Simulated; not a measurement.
# O6Ba2Co2, PBE: a self-consistent calculation at fixed positions

Program: an electronic-structure code (development build), plane waves with its own PAW datasets. The cell is strained, with displaced atoms. It was generated, and needn't be a real material.

## Input

Lengths are in Å, energies in eV and positions fractional. Keys for the starting density, mixing and convergence are left out.

```yaml
crystal:
  lattice:
    - [2.946531, 5.008088, 0.061897]
    - [-2.725322, 4.880373, 0.287306]
    - [-0.19436, 0.173841, 4.917469]
  atoms:
    - { symbol: O, position: [0.840678, 0.830876, 0.307206] }
    - { symbol: O, position: [0.16168, 0.669097, 0.712588] }
    - { symbol: O, position: [0.351855, 0.814302, 0.244024] }
    - { symbol: O, position: [0.11472, 0.245736, 0.690258] }
    - { symbol: O, position: [0.823386, 0.357835, 0.256635] }
    - { symbol: O, position: [0.665505, 0.152127, 0.770474] }
    - { symbol: Ba, position: [0.367715, 0.338221, 0.261518] }
    - { symbol: Ba, position: [0.632314, 0.711133, 0.756446] }
    - { symbol: Co, position: [0.973026, 0.018761, 0.990044] }
    - { symbol: Co, position: [0.996005, 0.004128, 0.473985] }
kpoints:
  mp_grid: { grid: [4, 4, 4], shift: [0.5, 0.5, 0.0] }
magnetization:
  spin_polarized: false
scf:
  occupations: { method: gaussian, width: 0.0175 }
  lower_state_search: "off"
hamiltonian:
  pseudopotentials: { kind: paw }
  xc: pbe
basis:
  ecutwfc: 420
```

## Result

- Free energy: -25554.8783 eV per cell, -2555.4878 eV per atom (its zero depends on the PAW datasets)
- Energy extrapolated to zero smearing: -25554.8763 eV per cell
- Valence electrons: 90
- k-points at the start of the run: 32
- Spin: not polarised

Electrons near each atom are the smooth valence density's integral over a sphere (radii in Å: O 0.95, Ba 1.40, Co 1.39). The spheres may overlap, only waves up to 11 Å⁻¹ are summed, and the values aren't ionic charges.

| Atom | Electrons |
|---|---|
| O 1 | 5.55 |
| O 2 | 5.50 |
| O 3 | 5.49 |
| O 4 | 5.45 |
| O 5 | 5.50 |
| O 6 | 5.56 |
| Ba 7 | 7.40 |
| Ba 8 | 7.38 |
| Co 9 | 16.73 |
| Co 10 | 17.32 |

Long-wave Fourier components of the smooth valence density, as its integral over the cell times exp(-iG·r), in electrons:

| h k l | d, Å | Re | Im |
|---|---|---|---|
| 1 0 0 | 5.012 | 27.1 | 4.42 |
| 1 1 0 | 4.931 | 28.1 | 2.21 |
| 0 0 1 | 4.896 | -4.52 | -1.68 |
| 0 1 0 | 4.804 | 26.5 | -0.99 |
| 0 1 1 | 3.625 | 1.21 | -2.22 |
| 1 1 1 | 3.609 | 0.34 | -3.92 |
| 1 0 -1 | 3.565 | -3.67 | 2.83 |
| 1 0 1 | 3.442 | -2.70 | 3.54 |
| 1 1 -1 | 3.353 | 3.77 | 3.15 |
| 0 1 -1 | 3.262 | -1.02 | -1.00 |
| 2 1 0 | 2.904 | 21.5 | 1.80 |
| 1 -1 0 | 2.827 | 19.5 | 8.02 |
| 1 2 0 | 2.783 | 21.9 | 2.12 |
| 1 -1 -1 | 2.539 | 2.30 | 4.52 |

This state isn't known to be the ground state.
